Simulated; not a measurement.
# Yb4Au6Sn4, PBE: a self-consistent calculation at fixed positions

Program: an electronic-structure code (development build), plane waves with its own PAW datasets. The cell is strained, with displaced atoms. It was generated, and needn't be a real material.

## Input

Lengths are in Å, energies in eV and positions fractional. Keys for the starting density, mixing and convergence are left out.

```yaml
crystal:
  lattice:
    - [4.884923, 0.019973, 0.006774]
    - [-2.425165, 4.199498, -0.005242]
    - [-2.414487, 1.386155, 15.748819]
  atoms:
    - { symbol: Yb, position: [0.397584, 0.565663, 0.266797] }
    - { symbol: Yb, position: [0.59747, 0.471994, 0.717523] }
    - { symbol: Yb, position: [0.444759, 0.528028, 0.498945] }
    - { symbol: Yb, position: [0.017968, 0.019957, 0.996248] }
    - { symbol: Au, position: [0.05637, 0.93302, 0.190662] }
    - { symbol: Au, position: [0.954702, 0.092011, 0.812168] }
    - { symbol: Au, position: [0.199455, 0.768644, 0.611257] }
    - { symbol: Au, position: [0.844042, 0.204292, 0.393885] }
    - { symbol: Au, position: [0.352278, 0.669058, 0.069684] }
    - { symbol: Au, position: [0.643814, 0.388102, 0.942592] }
    - { symbol: Sn, position: [0.155974, 0.900332, 0.383068] }
    - { symbol: Sn, position: [0.87007, 0.115148, 0.625535] }
    - { symbol: Sn, position: [0.327967, 0.72548, 0.87759] }
    - { symbol: Sn, position: [0.711471, 0.343337, 0.122643] }
kpoints:
  mp_grid: { grid: [4, 4, 2], shift: [0.0, 0.5, 0.5] }
magnetization:
  spin_polarized: false
scf:
  occupations: { method: fermi_dirac }
  lower_state_search: "off"
hamiltonian:
  pseudopotentials: { kind: paw }
  xc: pbe
basis:
  ecutwfc: 420
```

## Result

- Free energy: -158181.6493 eV per cell, -11298.6892 eV per atom (its zero depends on the PAW datasets)
- Energy extrapolated to zero smearing: -158181.4302 eV per cell
- Valence electrons: 266
- k-points at the start of the run: 16
- Spin: not polarised

Electrons near each atom are the smooth valence density's integral over a sphere (radii in Å: Yb 1.40, Au 1.40, Sn 1.40). The spheres may overlap, only waves up to 11 Å⁻¹ are summed, and the values aren't ionic charges.

| Atom | Electrons |
|---|---|
| Yb 1 | 22.00 |
| Yb 2 | 22.02 |
| Yb 3 | 22.04 |
| Yb 4 | 22.16 |
| Au 5 | 17.88 |
| Au 6 | 17.86 |
| Au 7 | 17.88 |
| Au 8 | 17.88 |
| Au 9 | 17.89 |
| Au 10 | 17.92 |
| Sn 11 | 12.34 |
| Sn 12 | 12.36 |
| Sn 13 | 12.22 |
| Sn 14 | 12.25 |

Long-wave Fourier components of the smooth valence density, as its integral over the cell times exp(-iG·r), in electrons:

| h k l | d, Å | Re | Im |
|---|---|---|---|
| 0 0 1 | 15.753 | 11.9 | -0.42 |
| 0 0 2 | 7.876 | 10.5 | -4.57 |
| 0 0 3 | 5.251 | 15.0 | 1.32 |
| 1 0 0 | 4.224 | -1.70 | -12.4 |
| 0 1 0 | 4.193 | -14.3 | 7.97 |
| 1 -1 -1 | 4.192 | -1.04 | -16.7 |
| 1 0 -1 | 4.172 | 32.7 | 7.42 |
| 1 -1 0 | 4.147 | 34.5 | 16.3 |
| 0 1 1 | 4.144 | 25.4 | -3.87 |
| 1 0 1 | 3.994 | -9.35 | 4.53 |
| 0 1 -1 | 3.966 | 4.48 | -1.49 |
| 1 -1 -2 | 3.962 | 4.66 | 0.12 |
| 0 0 4 | 3.938 | 2.57 | 12.3 |
| 1 0 -2 | 3.866 | 7.50 | -10.6 |

This state isn't known to be the ground state.
